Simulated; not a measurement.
# K4Au4S4Hg, PBE: a self-consistent calculation at fixed positions

Program: an electronic-structure code (development build), plane waves with its own PAW datasets. The cell is a crystal's, with a point defect. It was generated, and needn't be a real material.

## Input

Lengths are in Å, energies in eV and positions fractional. Keys for the starting density, mixing and convergence are left out.

```yaml
crystal:
  lattice:
    - [6.728851, 8.290302, 0.045102]
    - [3.339004, -4.124736, 0.010519]
    - [-0.034203, -0.009994, -6.928408]
  atoms:
    - { symbol: K, position: [0.187261, 0.641862, 0.743971] }
    - { symbol: K, position: [0.688313, 0.612836, 0.753263] }
    - { symbol: K, position: [0.315446, 0.3748, 0.25008] }
    - { symbol: K, position: [0.812972, 0.371939, 0.241084] }
    - { symbol: Au, position: [0.001727, 0.008446, 0.01404] }
    - { symbol: Au, position: [0.50044, 0.003597, 0.997258] }
    - { symbol: Au, position: [0.994982, 0.993071, 0.497465] }
    - { symbol: Au, position: [0.498943, 0.994396, 0.495756] }
    - { symbol: S, position: [0.393747, 0.212505, 0.751984] }
    - { symbol: S, position: [0.892212, 0.188782, 0.752079] }
    - { symbol: S, position: [0.104089, 0.798212, 0.251872] }
    - { symbol: S, position: [0.597564, 0.777418, 0.241736] }
    - { symbol: Hg, position: [0.064925, 0.426887, 0.373638] }
kpoints:
  mp_grid: { grid: [2, 4, 3], shift: [0.0, 0.0, 0.0] }
magnetization:
  spin_polarized: false
scf:
  occupations: { method: fermi_dirac }
  lower_state_search: "off"
hamiltonian:
  pseudopotentials: { kind: paw }
  xc: pbe
basis:
  ecutwfc: 420
```

## Result

- Free energy: -76174.8104 eV per cell, -5859.6008 eV per atom (its zero depends on the PAW datasets)
- Energy extrapolated to zero smearing: -76174.7960 eV per cell
- Valence electrons: 156
- k-points at the start of the run: 14
- Spin: not polarised

Electrons near each atom are the smooth valence density's integral over a sphere (radii in Å: K 1.40, Au 1.40, S 1.32, Hg 1.40). The spheres may overlap, only waves up to 11 Å⁻¹ are summed, and the values aren't ionic charges.

| Atom | Electrons |
|---|---|
| K 1 | 7.83 |
| K 2 | 7.80 |
| K 3 | 7.85 |
| K 4 | 7.85 |
| Au 5 | 17.84 |
| Au 6 | 17.80 |
| Au 7 | 18.00 |
| Au 8 | 17.75 |
| S 9 | 5.25 |
| S 10 | 5.28 |
| S 11 | 5.77 |
| S 12 | 5.27 |
| Hg 13 | 19.12 |

Long-wave Fourier components of the smooth valence density, as its integral over the cell times exp(-iG·r), in electrons:

| h k l | d, Å | Re | Im |
|---|---|---|---|
| 1 0 0 | 10.446 | 17.3 | -7.34 |
| 0 0 1 | 6.928 | -12.1 | -14.7 |
| 1 0 -1 | 5.799 | -6.41 | 17.9 |
| 1 0 1 | 5.749 | -16.6 | -7.32 |
| 2 0 0 | 5.223 | 60.9 | -11.0 |
| 0 1 0 | 5.192 | 34.4 | -7.34 |
| 1 -1 0 | 5.088 | -10.2 | 12.4 |
| 1 1 0 | 4.307 | -13.8 | -1.25 |
| 2 0 -1 | 4.190 | -2.23 | 16.7 |
| 0 1 -1 | 4.166 | 17.4 | -6.52 |
| 2 0 1 | 4.152 | -12.7 | -3.34 |
| 0 1 1 | 4.143 | 1.68 | 11.0 |
| 2 -1 0 | 4.135 | 39.5 | 15.3 |
| 1 -1 1 | 4.103 | 16.2 | -2.82 |

This state isn't known to be the ground state.
